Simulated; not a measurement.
# O8K4As4, PBE: a self-consistent calculation at fixed positions

Program: an electronic-structure code (development build), plane waves with its own PAW datasets. The cell is strained, with displaced atoms. It was generated, and needn't be a real material.

## Input

Lengths are in Å, energies in eV and positions fractional. Keys for the starting density, mixing and convergence are left out.

```yaml
crystal:
  lattice:
    - [7.007471, 0.010189, 0.045565]
    - [0.010658, 7.351415, -0.016284]
    - [0.034355, -0.011737, 5.307328]
  atoms:
    - { symbol: O, position: [0.264998, 0.061999, 0.269801] }
    - { symbol: O, position: [0.714918, 0.939435, 0.734941] }
    - { symbol: O, position: [0.294886, 0.431044, 0.722144] }
    - { symbol: O, position: [0.67376, 0.56856, 0.210228] }
    - { symbol: K, position: [0.369027, 0.408315, 0.273394] }
    - { symbol: K, position: [0.640302, 0.58347, 0.769631] }
    - { symbol: K, position: [0.395377, 0.102205, 0.745907] }
    - { symbol: K, position: [0.616895, 0.902568, 0.225753] }
    - { symbol: O, position: [0.279429, 0.737094, 0.011666] }
    - { symbol: O, position: [0.785081, 0.260413, 0.461419] }
    - { symbol: O, position: [0.736681, 0.250569, 0.949418] }
    - { symbol: O, position: [0.281695, 0.749319, 0.527281] }
    - { symbol: As, position: [0.132917, 0.857396, 0.288789] }
    - { symbol: As, position: [0.864785, 0.128415, 0.75358] }
    - { symbol: As, position: [0.141175, 0.642115, 0.766768] }
    - { symbol: As, position: [0.828448, 0.395245, 0.214608] }
kpoints:
  mp_grid: { grid: [3, 3, 4], shift: [0.5, 0.0, 0.0] }
magnetization:
  spin_polarized: false
scf:
  occupations: { method: fermi_dirac }
  lower_state_search: "off"
hamiltonian:
  pseudopotentials: { kind: paw }
  xc: pbe
basis:
  ecutwfc: 420
```

## Result

- Free energy: -30117.0290 eV per cell, -1882.3143 eV per atom (its zero depends on the PAW datasets)
- Energy extrapolated to zero smearing: -30117.0290 eV per cell
- Valence electrons: 144
- k-points at the start of the run: 19
- Spin: not polarised

Electrons near each atom are the smooth valence density's integral over a sphere (radii in Å: O 0.95, K 1.40, As 1.40). The spheres may overlap, only waves up to 11 Å⁻¹ are summed, and the values aren't ionic charges.

| Atom | Electrons |
|---|---|
| O 1 | 5.67 |
| O 2 | 5.72 |
| O 3 | 5.62 |
| O 4 | 5.82 |
| K 5 | 7.95 |
| K 6 | 7.94 |
| K 7 | 7.91 |
| K 8 | 7.89 |
| O 9 | 5.73 |
| O 10 | 5.86 |
| O 11 | 5.93 |
| O 12 | 5.79 |
| As 13 | 14.79 |
| As 14 | 15.57 |
| As 15 | 15.05 |
| As 16 | 15.78 |

Long-wave Fourier components of the smooth valence density, as the integral over the cell of the density times exp(-iG·r), in electrons:

| h k l | d, Å | Re | Im |
|---|---|---|---|
| 0 1 0 | 7.351 | -2.82 | 2.45 |
| 1 0 0 | 7.007 | 3.31 | 1.73 |
| 0 0 1 | 5.307 | 1.25 | 1.85 |
| 1 1 0 | 5.080 | 33.0 | -1.21 |
| 1 -1 0 | 5.065 | -27.8 | -1.74 |
| 0 1 -1 | 4.312 | -7.68 | -2.96 |
| 0 1 1 | 4.294 | -2.86 | 2.35 |
| 1 0 1 | 4.257 | -2.03 | 9.49 |
| 1 0 -1 | 4.204 | -1.56 | 6.12 |
| 1 -1 1 | 3.687 | -30.5 | -2.58 |
| 1 1 1 | 3.681 | -29.2 | -2.63 |
| 0 2 0 | 3.676 | 0.70 | -0.38 |
| 1 1 -1 | 3.658 | 25.9 | -2.79 |
| 1 -1 -1 | 3.641 | 24.0 | 3.09 |

This state isn't known to be the ground state.
